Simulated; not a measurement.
# FeF5Rb2K, a composed functional +U: a self-consistent calculation at fixed positions

Program: an electronic-structure code (development build), plane waves with its own PAW datasets. The cell is a crystal's, with a point defect. It was generated, and needn't be a real material.

## Input

Lengths are in Å, energies in eV and positions fractional. Keys for the starting density, mixing and convergence are left out.

```yaml
crystal:
  lattice:
    - [6.6e-05, 4.352636, 4.340759]
    - [4.355448, 0.002277, 4.338547]
    - [4.357498, 4.352476, 0.000226]
  atoms:
    - { symbol: Fe, position: [0.95549, 0.013141, 0.014068] }
    - { symbol: F, position: [0.731385, 0.19523, 0.222139] }
    - { symbol: F, position: [0.243322, 0.764551, 0.229187] }
    - { symbol: F, position: [0.234248, 0.76182, 0.806234] }
    - { symbol: F, position: [0.236005, 0.19832, 0.786203] }
    - { symbol: F, position: [0.766391, 0.765563, 0.288499] }
    - { symbol: Rb, position: [0.249292, 0.242276, 0.275859] }
    - { symbol: Rb, position: [0.749163, 0.757887, 0.753662] }
    - { symbol: K, position: [0.48262, 0.532334, 0.490139] }
kpoints:
  mp_grid: { grid: [4, 4, 4], shift: [0.5, 0.0, 0.5] }
magnetization:
  spin_polarized: false
scf:
  occupations: { method: fermi_dirac, width: 0.047 }
  lower_state_search: "off"
hamiltonian:
  pseudopotentials: { kind: paw }
  xc:
    exchange: { pbe: { weight: 1.0, kappa: 0.714, mu: 0.2793 } }
    correlation: pbesol
  hubbard:
    projectors: all-electron-ortho-atomic
    sites: [{ species: Fe, l: d, u_eff: 4.97 }]
basis:
  ecutwfc: 420
```

## Result

- Free energy: -16744.7427 eV per cell, -1860.5270 eV per atom (its zero depends on the PAW datasets)
- Energy extrapolated to zero smearing: -16744.7427 eV per cell
- Valence electrons: 78
- k-points at the start of the run: 32
- Spin: not polarised

Electrons near each atom are the smooth valence density's integral over a sphere (radii in Å: Fe 1.40, F 0.96, Rb 1.40, K 1.40). The spheres may overlap, only waves up to 11 Å⁻¹ are summed, and the values aren't ionic charges.

| Atom | Electrons |
|---|---|
| Fe 1 | 16.25 |
| F 2 | 6.80 |
| F 3 | 6.70 |
| F 4 | 6.70 |
| F 5 | 6.69 |
| F 6 | 6.74 |
| Rb 7 | 7.45 |
| Rb 8 | 7.45 |
| K 9 | 8.06 |

Eigenvalues of the Hubbard occupation matrices (for one spin):

- Fe 1 3d: 0.08 0.17 0.98 0.99 1.00

Long-wave Fourier components of the smooth valence density, as its integral over the cell times exp(-iG·r), in electrons:

| h k l | d, Å | Re | Im |
|---|---|---|---|
| 1 1 1 | 5.023 | 17.5 | -4.56 |
| 1 0 0 | 5.023 | 7.66 | -3.82 |
| 0 0 1 | 5.023 | 9.95 | -8.41 |
| 0 1 0 | 5.019 | 13.5 | 7.69 |
| 0 1 1 | 4.356 | 15.0 | -3.79 |
| 1 0 1 | 4.351 | 26.1 | 0.76 |
| 1 1 0 | 4.340 | 13.9 | 3.27 |
| 1 1 2 | 3.079 | 21.4 | -6.70 |
| 1 -1 0 | 3.078 | 18.9 | 3.91 |
| 1 0 -1 | 3.075 | 8.46 | 0.02 |
| 1 2 1 | 3.074 | 12.6 | -4.04 |
| 2 1 1 | 3.074 | 18.2 | 7.33 |
| 0 1 -1 | 3.072 | 20.1 | -0.52 |
| 0 1 2 | 2.626 | -1.95 | -6.39 |

This state isn't known to be the ground state.
